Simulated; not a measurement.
# SmCu5, PBE +U: a self-consistent calculation at fixed positions

Program: an electronic-structure code (development build), plane waves with its own PAW datasets. The cell matches entry 1524505 of the Crystallography Open Database, at 1.038 times its volume per atom.

## Input

Lengths are in Å, energies in eV and positions fractional. Keys for the starting density, mixing and convergence are left out.

```yaml
crystal:
  lattice:
    - [5.13811397, 0.0, 0.0]
    - [-2.56905698, 4.44973429, 0.0]
    - [0.0, 0.0, 4.15079408]
  atoms:
    - { symbol: Sm, position: [0.0, 0.0, 0.0] }
    - { symbol: Cu, position: [0.3333, 0.6667, 0.0] }
    - { symbol: Cu, position: [0.6666, 0.3333, 0.0] }
    - { symbol: Cu, position: [0.5, 0.0, 0.5] }
    - { symbol: Cu, position: [0.5, 0.5, 0.5] }
    - { symbol: Cu, position: [0.0, 0.5, 0.5] }
kpoints:
  mp_grid: { grid: [4, 4, 4], shift: [0.0, 0.0, 0.5] }
magnetization:
  spin_polarized: true
scf:
  occupations: { method: fermi_dirac }
hamiltonian:
  pseudopotentials: { kind: paw }
  xc: pbe
  hubbard:
    projectors: all-electron-ortho-atomic
    sites:
      - { species: Cu, l: d, u_eff: 4.56 }
      - { species: Sm, l: f, u_eff: 7.41 }
basis:
  ecutwfc: 420
```

## Result

- Free energy: -41368.0869 eV per cell, -6894.6812 eV per atom (its zero depends on the PAW datasets)
- Energy extrapolated to zero smearing: -41368.0297 eV per cell
- Valence electrons: 111
- k-points at the start of the run: 14
- Spin: collinear
- Total spin moment of the cell: about 6.3 μB

Electrons near each atom are the smooth valence density's integral over a sphere (radii in Å: Sm 1.40, Cu 1.40). The spheres may overlap, only waves up to 11 Å⁻¹ are summed, and the values aren't ionic charges. The spin moments are the program's own, from other spheres that don't overlap.

| Atom | Electrons | Spin moment, μB |
|---|---|---|
| Sm 1 | 13.87 | 5.88 |
| Cu 2 | 18.66 | 0.01 |
| Cu 3 | 18.66 | 0.01 |
| Cu 4 | 18.70 | 0.02 |
| Cu 5 | 18.70 | 0.02 |
| Cu 6 | 18.70 | 0.02 |

Long-wave Fourier components of the smooth valence density, as its integral over the cell times exp(-iG·r), in electrons:

| h k l | d, Å | Re | Im |
|---|---|---|---|
| 1 -1 0 | 4.450 | -21.7 | -0.01 |
| 1 0 0 | 4.450 | -21.7 | -0.01 |
| 0 1 0 | 4.450 | -21.7 | 0.00 |
| 0 0 1 | 4.151 | -5.04 | 0.00 |
| 1 0 1 | 3.035 | 8.96 | 0.00 |
| 1 0 -1 | 3.035 | 8.96 | 0.00 |
| 1 -1 1 | 3.035 | 8.96 | 0.00 |
| 1 -1 -1 | 3.035 | 8.96 | 0.00 |
| 0 1 1 | 3.035 | 8.97 | 0.00 |
| 0 1 -1 | 3.035 | 8.97 | 0.00 |
| 2 -1 0 | 2.569 | 21.0 | 0.02 |
| 1 -2 0 | 2.569 | 21.0 | 0.01 |
| 1 1 0 | 2.569 | 21.0 | 0.01 |
| 2 -2 0 | 2.225 | 30.9 | -0.01 |

This state isn't known to be the ground state. An open f shell has many self-consistent states, and a run often ends in a higher one.
